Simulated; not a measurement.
# B2Co3Zr, r2SCANh: a self-consistent calculation at fixed positions

Program: an electronic-structure code (development build), plane waves with its own PAW datasets. The cell is a known structure type with other elements put in, then strained and with its atoms displaced. It was generated, and needn't be a real material.

## Input

Lengths are in Å, energies in eV and positions fractional. Keys for the starting density, mixing and convergence are left out.

```yaml
crystal:
  lattice:
    - [2.410299, 4.1247, -0.001142]
    - [-2.410681, 4.12492, -0.065054]
    - [0.04009, -0.023973, 2.958929]
  atoms:
    - { symbol: B, position: [0.401022, 0.291441, 0.99088] }
    - { symbol: B, position: [0.599333, 0.73521, 0.002557] }
    - { symbol: Co, position: [0.569074, 0.503492, 0.511149] }
    - { symbol: Co, position: [0.501412, 0.96806, 0.52703] }
    - { symbol: Co, position: [0.982402, 0.49097, 0.528638] }
    - { symbol: Zr, position: [0.003767, 0.970928, 0.047596] }
kpoints:
  mp_grid: { grid: [3, 3, 4], shift: [0, 0, 0] }
magnetization:
  spin_polarized: false
scf:
  occupations: { method: fermi_dirac, width: 0.011 }
hamiltonian:
  pseudopotentials: { kind: paw }
  xc: r2scanh
basis:
  ecutwfc: 500
```

## Result

The hybrid ran on the mesh above. Its free energy and density were then corrected to a 4×4×6 mesh, by adding the change that an r2SCAN run showed between the two meshes.

- Free energy: -19897.3520 eV per cell, -3316.2253 eV per atom (its zero depends on the PAW datasets)
- Valence electrons: 69
- k-points at the start of the run: 19
- Spin: not polarised

Electrons near each atom are the smooth valence density's integral over a sphere (radii in Å: B 1.15, Co 1.39, Zr 1.40). The spheres may overlap, only waves up to 11 Å⁻¹ are summed, and the values aren't ionic charges.

| Atom | Electrons |
|---|---|
| B 1 | 2.97 |
| B 2 | 4.04 |
| Co 3 | 18.43 |
| Co 4 | 18.53 |
| Co 5 | 17.74 |
| Zr 6 | 10.17 |

Long-wave Fourier components of the smooth valence density, as its integral over the cell times exp(-iG·r), in electrons:

| h k l | d, Å | Re | Im |
|---|---|---|---|
| 1 0 0 | 4.162 | -8.41 | 7.62 |
| 0 1 0 | 4.161 | -7.48 | 3.97 |
| 1 1 0 | 4.124 | -9.24 | -10.1 |
| 0 0 1 | 2.958 | -29.1 | 3.66 |
| 0 1 -1 | 2.447 | 15.2 | 1.23 |
| 1 0 1 | 2.428 | 12.3 | -8.03 |
| 1 1 -1 | 2.422 | 13.8 | 14.0 |
| 1 -1 0 | 2.410 | -6.29 | -3.41 |
| 1 0 -1 | 2.394 | 13.3 | -4.08 |
| 2 1 0 | 2.389 | -0.93 | 8.08 |
| 1 2 0 | 2.388 | -3.53 | 4.43 |
| 1 1 1 | 2.385 | 15.9 | 5.04 |
| 0 1 1 | 2.376 | 14.8 | -3.15 |
| 2 0 0 | 2.081 | 29.7 | -5.82 |

This state isn't known to be the ground state.
